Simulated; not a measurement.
# BaThO3, LDA with spin-orbit coupling: a self-consistent calculation at fixed positions

Program: an electronic-structure code (development build), plane waves with its own PAW datasets. The cell matches entry 1010407 of the Crystallography Open Database, at 1.014 times its volume per atom.

## Input

Lengths are in Å, energies in eV and positions fractional. Keys for the starting density, mixing and convergence are left out.

```yaml
crystal:
  lattice:
    - [4.500493, 0.0, 0.0]
    - [0.0, 4.500493, 0.0]
    - [0.0, 0.0, 4.500493]
  atoms:
    - { symbol: Ba, position: [0.0, 0.0, 0.0] }
    - { symbol: Th, position: [0.5, 0.5, 0.5] }
    - { symbol: O, position: [0.5, 0.5, 0.0] }
    - { symbol: O, position: [0.0, 0.5, 0.5] }
    - { symbol: O, position: [0.5, 0.0, 0.5] }
kpoints:
  mp_grid: { grid: [4, 4, 4], shift: [0.5, 0.5, 0.5] }
magnetization:
  noncollinear: true
  spin_orbit: true
scf:
  occupations: { method: fermi_dirac, width: 0.0234 }
hamiltonian:
  pseudopotentials: { kind: paw_fr }
  xc: lda
basis:
  ecutwfc: 420
```

## Result

- Free energy: -20401.2145 eV per cell, -4080.2429 eV per atom (its zero depends on the PAW datasets)
- Energy extrapolated to zero smearing: -20401.2145 eV per cell
- Valence electrons: 40
- k-points at the start of the run: 4
- Spin: spinor wavefunctions, with every site's spin moment under 0.01 μB

Electrons near each atom are the smooth valence density's integral over a sphere (radii in Å: Ba 1.40, Th 1.40, O 0.95). The spheres may overlap, only waves up to 11 Å⁻¹ are summed, and the values aren't ionic charges.

| Atom | Electrons |
|---|---|
| Ba 1 | 7.28 |
| Th 2 | 8.96 |
| O 3 | 5.68 |
| O 4 | 5.68 |
| O 5 | 5.68 |

Long-wave Fourier components of the smooth valence density, as its integral over the cell times exp(-iG·r), in electrons:

| h k l | d, Å | Re | Im |
|---|---|---|---|
| 0 0 1 | 4.500 | -6.66 | 0.00 |
| 0 1 0 | 4.500 | -6.66 | 0.00 |
| 1 0 0 | 4.500 | -6.66 | 0.00 |
| 0 1 1 | 3.182 | 3.48 | 0.00 |
| 0 1 -1 | 3.182 | 3.48 | 0.00 |
| 1 0 1 | 3.182 | 3.48 | 0.00 |
| 1 0 -1 | 3.182 | 3.48 | 0.00 |
| 1 1 0 | 3.182 | 3.48 | 0.00 |
| 1 -1 0 | 3.182 | 3.48 | 0.00 |
| 1 1 1 | 2.598 | 11.9 | 0.00 |
| 1 1 -1 | 2.598 | 11.9 | 0.00 |
| 1 -1 1 | 2.598 | 11.9 | 0.00 |
| 1 -1 -1 | 2.598 | 11.9 | 0.00 |
| 0 0 2 | 2.250 | 14.1 | 0.00 |

This state isn't known to be the ground state.
